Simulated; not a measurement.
# Ni6Mo2, r2SCAN: a self-consistent calculation at fixed positions

Program: an electronic-structure code (development build), plane waves with its own PAW datasets. The cell is strained, with displaced atoms. It was generated, and needn't be a real material.

## Input

Lengths are in Å, energies in eV and positions fractional. Keys for the starting density, mixing and convergence are left out.

```yaml
crystal:
  lattice:
    - [4.821101, -0.007515, 0.013924]
    - [-0.006274, 4.258332, -0.025992]
    - [0.01223, -0.027344, 4.493877]
  atoms:
    - { symbol: Ni, position: [0.237994, 0.999858, 0.15651] }
    - { symbol: Ni, position: [0.75109, 0.006593, 0.148045] }
    - { symbol: Ni, position: [0.770674, 0.498068, 0.847902] }
    - { symbol: Ni, position: [0.25437, 0.514572, 0.862185] }
    - { symbol: Ni, position: [0.978, 0.484781, 0.340623] }
    - { symbol: Ni, position: [0.506145, 0.99054, 0.680463] }
    - { symbol: Mo, position: [0.997651, 0.995084, 0.63337] }
    - { symbol: Mo, position: [0.508248, 0.497197, 0.353287] }
kpoints:
  mp_grid: { grid: [4, 4, 4], shift: [0.0, 0.5, 0.5] }
magnetization:
  spin_polarized: false
scf:
  occupations: { method: gaussian, width: 0.2879 }
  lower_state_search: "off"
hamiltonian:
  pseudopotentials: { kind: paw }
  xc: r2scan
basis:
  ecutwfc: 500
```

## Result

- Free energy: -45007.0076 eV per cell, -5625.8759 eV per atom (its zero depends on the PAW datasets)
- Energy extrapolated to zero smearing: -45006.9041 eV per cell
- Valence electrons: 136
- k-points at the start of the run: 32
- Spin: not polarised

Electrons near each atom are the smooth valence density's integral over a sphere (radii in Å: Ni 1.38, Mo 1.40). The spheres may overlap, only waves up to 11 Å⁻¹ are summed, and the values aren't ionic charges.

| Atom | Electrons |
|---|---|
| Ni 1 | 18.15 |
| Ni 2 | 18.20 |
| Ni 3 | 18.21 |
| Ni 4 | 18.09 |
| Ni 5 | 18.38 |
| Ni 6 | 18.23 |
| Mo 7 | 13.01 |
| Mo 8 | 12.95 |

Long-wave Fourier components of the smooth valence density, as the integral over the cell of the density times exp(-iG·r), in electrons:

| h k l | d, Å | Re | Im |
|---|---|---|---|
| 1 0 0 | 4.821 | 2.82 | 3.48 |
| 0 0 1 | 4.494 | 8.89 | -0.42 |
| 0 1 0 | 4.258 | 0.10 | 0.18 |
| 1 0 1 | 3.296 | -0.35 | -13.7 |
| 1 0 -1 | 3.278 | -0.99 | 9.51 |
| 1 -1 0 | 3.196 | -14.0 | 0.21 |
| 1 1 0 | 3.187 | -9.59 | -3.44 |
| 0 1 -1 | 3.110 | 3.52 | 8.80 |
| 0 1 1 | 3.072 | -3.35 | -7.50 |
| 1 -1 1 | 2.620 | 0.93 | -1.98 |
| 1 1 -1 | 2.606 | 7.07 | 5.91 |
| 1 1 1 | 2.593 | 2.45 | 0.28 |
| 1 -1 -1 | 2.589 | 4.24 | 5.23 |
| 2 0 0 | 2.410 | -12.4 | 4.05 |

This state isn't known to be the ground state. Spin polarisation was switched off, and a magnetic state may lie much lower.
